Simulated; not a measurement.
# Pr2Si4Al4, PBE +U: a self-consistent calculation at fixed positions

Program: an electronic-structure code (development build), plane waves with its own PAW datasets. The cell is a known structure type with other elements put in, at an estimated volume. It was generated, and needn't be a real material.

## Input

Lengths are in Å, energies in eV and positions fractional. Keys for the starting density, mixing and convergence are left out.

```yaml
crystal:
  lattice:
    - [4.09127035, 7.08628486, 0.0]
    - [-2.04563517, 3.54314243, 0.0]
    - [0.0, 0.0, 7.10321395]
  atoms:
    - { symbol: Pr, position: [0.0, 0.0, 0.0], spin: 2.0 }
    - { symbol: Pr, position: [0.5, 0.0, 0.0], spin: 2.0 }
    - { symbol: Si, position: [0.166665, 0.33334, 0.2617], spin: 0.0 }
    - { symbol: Si, position: [0.666665, 0.33334, 0.2617], spin: 0.0 }
    - { symbol: Si, position: [0.333335, 0.66666, 0.7383], spin: 0.0 }
    - { symbol: Si, position: [0.833335, 0.66666, 0.7383], spin: 0.0 }
    - { symbol: Al, position: [0.166665, 0.33334, 0.6298], spin: 0.0 }
    - { symbol: Al, position: [0.666665, 0.33334, 0.6298], spin: 0.0 }
    - { symbol: Al, position: [0.333335, 0.66666, 0.3702], spin: 0.0 }
    - { symbol: Al, position: [0.833335, 0.66666, 0.3702], spin: 0.0 }
kpoints:
  mp_grid: { grid: [3, 5, 3], shift: [0.0, 0.5, 0.0] }
magnetization:
  spin_polarized: true
scf:
  occupations: { method: fermi_dirac, width: 0.012 }
hamiltonian:
  pseudopotentials: { kind: paw }
  xc: pbe
  hubbard:
    projectors: all-electron-ortho-atomic
    sites: [{ species: Pr, l: f, u_eff: 2.12 }]
basis:
  ecutwfc: 420
```

## Result

- Free energy: -18565.2406 eV per cell, -1856.5241 eV per atom (its zero depends on the PAW datasets)
- Energy extrapolated to zero smearing: -18565.2401 eV per cell
- Valence electrons: 54
- k-points at the start of the run: 23 (the crystal's symmetry wasn't imposed)
- Spin: collinear
- Total spin moment of the cell: about 4.3 μB

Electrons near each atom are the smooth valence density's integral over a sphere (radii in Å: Pr 1.40, Si 1.40, Al 1.40). The spheres may overlap, only waves up to 11 Å⁻¹ are summed, and the values aren't ionic charges. The spin moments are the program's own, from other spheres that don't overlap.

| Atom | Electrons | Spin moment, μB |
|---|---|---|
| Pr 1 | 10.46 | 2.05 |
| Pr 2 | 10.46 | 2.06 |
| Si 3 | 3.54 | -0.01 |
| Si 4 | 3.54 | -0.01 |
| Si 5 | 3.54 | -0.01 |
| Si 6 | 3.54 | -0.01 |
| Al 7 | 2.19 | 0.00 |
| Al 8 | 2.19 | 0.00 |
| Al 9 | 2.19 | 0.00 |
| Al 10 | 2.19 | 0.00 |

Long-wave Fourier components of the smooth valence density, as its integral over the cell times exp(-iG·r), in electrons:

| h k l | d, Å | Re | Im |
|---|---|---|---|
| 0 0 1 | 7.103 | 14.7 | 0.00 |
| 0 0 2 | 3.552 | 6.89 | 0.00 |
| 2 0 0 | 3.543 | 8.68 | 0.00 |
| 0 1 0 | 3.543 | 8.68 | 0.00 |
| 2 1 0 | 3.543 | 8.67 | 0.00 |
| 2 0 1 | 3.171 | 10.1 | 0.00 |
| 2 0 -1 | 3.171 | 16.0 | 0.00 |
| 0 1 1 | 3.171 | 10.1 | 0.00 |
| 0 1 -1 | 3.171 | 16.0 | 0.00 |
| 2 1 1 | 3.171 | 16.0 | 0.00 |
| 2 1 -1 | 3.171 | 10.1 | 0.00 |
| 1 -1 0 | 2.678 | -0.03 | 0.00 |
| 3 1 0 | 2.678 | 0.03 | 0.00 |
| 2 0 2 | 2.508 | 9.31 | 0.00 |

This state isn't known to be the ground state. An open f shell has many self-consistent states, and a run often ends in a higher one.
